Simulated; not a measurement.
# Cl12Cs4Na2Rh2, LDA: a self-consistent calculation at fixed positions

Program: an electronic-structure code (development build), plane waves with its own PAW datasets. The cell is disordered. It was generated, and needn't be a real material.

## Input

Lengths are in Å, energies in eV and positions fractional. Keys for the starting density, mixing and convergence are left out.

```yaml
crystal:
  lattice:
    - [8.485357, 0.267828, -0.61216]
    - [-0.908157, 6.666818, -0.382028]
    - [0.636758, 0.826108, 10.764013]
  atoms:
    - { symbol: Cl, position: [0.581769, 0.739989, 0.117528] }
    - { symbol: Cl, position: [0.626721, 0.400489, 0.199944] }
    - { symbol: Cl, position: [0.626602, 0.653955, 0.799031] }
    - { symbol: Cl, position: [0.492609, 0.048899, 0.21097] }
    - { symbol: Cl, position: [0.335334, 0.749785, 0.307785] }
    - { symbol: Cl, position: [0.762644, 0.114703, 0.120406] }
    - { symbol: Cl, position: [0.961511, 0.290473, 0.464409] }
    - { symbol: Cl, position: [0.723524, 0.111362, 0.5601] }
    - { symbol: Cl, position: [0.508849, 0.863032, 0.63799] }
    - { symbol: Cl, position: [0.018547, 0.03231, 0.727904] }
    - { symbol: Cl, position: [0.544802, 0.553438, 0.520528] }
    - { symbol: Cl, position: [0.972319, 0.25767, 0.905419] }
    - { symbol: Cs, position: [0.948933, 0.744324, 0.988445] }
    - { symbol: Cs, position: [0.203712, 0.507248, 0.687736] }
    - { symbol: Cs, position: [0.88307, 0.7639, 0.384696] }
    - { symbol: Cs, position: [0.147665, 0.269065, 0.189342] }
    - { symbol: Na, position: [0.470452, 0.331139, 0.946648] }
    - { symbol: Na, position: [0.408291, 0.151895, 0.462179] }
    - { symbol: Rh, position: [0.375255, 0.862605, 0.939471] }
    - { symbol: Rh, position: [0.698881, 0.062384, 0.812645] }
kpoints:
  mp_grid: { grid: [2, 3, 2], shift: [0.5, 0.0, 0.5] }
magnetization:
  spin_polarized: false
scf:
  occupations: { method: gaussian, width: 0.1099 }
  lower_state_search: "off"
hamiltonian:
  pseudopotentials: { kind: paw }
  xc: lda
basis:
  ecutwfc: 420
```

## Result

- Free energy: -50044.9972 eV per cell, -2502.2499 eV per atom (its zero depends on the PAW datasets)
- Energy extrapolated to zero smearing: -50044.9163 eV per cell
- Valence electrons: 172
- k-points at the start of the run: 6
- Spin: not polarised

Electrons near each atom are the smooth valence density's integral over a sphere (radii in Å: Cl 1.28, Cs 1.40, Na 1.40, Rh 1.40). The spheres may overlap, only waves up to 11 Å⁻¹ are summed, and the values aren't ionic charges.

| Atom | Electrons |
|---|---|
| Cl 1 | 6.10 |
| Cl 2 | 6.10 |
| Cl 3 | 6.11 |
| Cl 4 | 6.12 |
| Cl 5 | 6.08 |
| Cl 6 | 6.14 |
| Cl 7 | 6.12 |
| Cl 8 | 6.06 |
| Cl 9 | 6.11 |
| Cl 10 | 6.12 |
| Cl 11 | 6.13 |
| Cl 12 | 6.15 |
| Cs 13 | 6.67 |
| Cs 14 | 6.67 |
| Cs 15 | 6.66 |
| Cs 16 | 6.67 |
| Na 17 | 8.17 |
| Na 18 | 8.17 |
| Rh 19 | 15.73 |
| Rh 20 | 15.68 |

Long-wave Fourier components of the smooth valence density, as its integral over the cell times exp(-iG·r), in electrons:

| h k l | d, Å | Re | Im |
|---|---|---|---|
| 0 0 1 | 10.813 | 17.1 | 12.7 |
| 1 0 0 | 8.469 | -30.7 | 15.4 |
| 0 1 0 | 6.706 | 26.0 | -3.44 |
| 1 0 -1 | 6.698 | 0.51 | 0.80 |
| 1 0 1 | 6.637 | -14.1 | 0.92 |
| 0 1 1 | 5.725 | 6.38 | 17.3 |
| 0 1 -1 | 5.673 | 11.2 | -5.07 |
| 1 -1 0 | 5.531 | -15.1 | 23.7 |
| 0 0 2 | 5.407 | 4.42 | 12.4 |
| 1 1 0 | 5.021 | 0.51 | -1.43 |
| 1 -1 -1 | 4.953 | 12.1 | 5.23 |
| 1 -1 1 | 4.895 | -27.0 | -3.32 |
| 1 0 -2 | 4.577 | -7.61 | -7.94 |
| 1 1 1 | 4.558 | -2.11 | 2.86 |

This state isn't known to be the ground state.
